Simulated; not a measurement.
# Sr2Cd4Sb4, r2SCAN: a self-consistent calculation at fixed positions

Program: an electronic-structure code (development build), plane waves with its own PAW datasets. The cell is a slab in vacuum. It was generated, and needn't be a real material.

## Input

Lengths are in Å, energies in eV and positions fractional. Keys for the starting density, mixing and convergence are left out.

```yaml
crystal:
  lattice:
    - [4.756353, 0.0, 0.0]
    - [2.450028, 4.095825, 0.0]
    - [0.0, 0.0, 26.578569]
  atoms:
    - { symbol: Sr, position: [0.973635, 0.984684, 0.140708] }
    - { symbol: Sr, position: [0.073082, 0.985631, 0.435335] }
    - { symbol: Cd, position: [0.43121, 0.298604, 0.0397] }
    - { symbol: Cd, position: [0.306056, 0.27047, 0.331783] }
    - { symbol: Cd, position: [0.666375, 0.637461, 0.256449] }
    - { symbol: Cd, position: [0.741485, 0.724616, 0.528101] }
    - { symbol: Sb, position: [0.341083, 0.339454, 0.212778] }
    - { symbol: Sb, position: [0.316788, 0.415137, 0.527522] }
    - { symbol: Sb, position: [0.648862, 0.676877, 0.06053] }
    - { symbol: Sb, position: [0.724338, 0.668343, 0.361131] }
kpoints:
  mp_grid: { grid: [5, 5, 1], shift: [0.0, 0.0, 0.0] }
magnetization:
  spin_polarized: false
scf:
  occupations: { method: fermi_dirac }
  lower_state_search: "off"
hamiltonian:
  pseudopotentials: { kind: paw }
  xc: r2scan
basis:
  ecutwfc: 500
```

## Result

- Free energy: -66182.7996 eV per cell, -6618.2800 eV per atom (its zero depends on the PAW datasets)
- Energy extrapolated to zero smearing: -66182.7885 eV per cell
- Valence electrons: 160
- k-points at the start of the run: 13
- Spin: not polarised

Electrons near each atom are the smooth valence density's integral over a sphere (radii in Å: Sr 1.40, Cd 1.40, Sb 1.40). The spheres may overlap, only waves up to 11 Å⁻¹ are summed, and the values aren't ionic charges.

| Atom | Electrons |
|---|---|
| Sr 1 | 7.99 |
| Sr 2 | 7.98 |
| Cd 3 | 18.78 |
| Cd 4 | 18.82 |
| Cd 5 | 18.69 |
| Cd 6 | 18.90 |
| Sb 7 | 13.20 |
| Sb 8 | 13.31 |
| Sb 9 | 13.27 |
| Sb 10 | 13.36 |

Long-wave Fourier components of the smooth valence density, as its integral over the cell times exp(-iG·r), in electrons:

| h k l | d, Å | Re | Im |
|---|---|---|---|
| 0 0 1 | 26.579 | -20.6 | -78.9 |
| 0 0 2 | 13.289 | 19.2 | -7.45 |
| 0 0 3 | 8.860 | 4.65 | 1.52 |
| 0 0 4 | 6.645 | 31.6 | -50.4 |
| 0 0 5 | 5.316 | -13.6 | -0.56 |
| 0 0 6 | 4.430 | 10.5 | -56.1 |
| 1 1 0 | 4.144 | -45.0 | 8.42 |
| 0 1 0 | 4.096 | -33.2 | 2.72 |
| 1 1 1 | 4.095 | 15.1 | 26.5 |
| 1 1 -1 | 4.095 | 24.7 | -16.0 |
| 1 0 0 | 4.082 | -35.9 | 6.71 |
| 0 1 1 | 4.048 | 0.10 | -0.69 |
| 0 1 -1 | 4.048 | 8.94 | -32.1 |
| 1 0 1 | 4.035 | -12.7 | 15.1 |

This state isn't known to be the ground state.
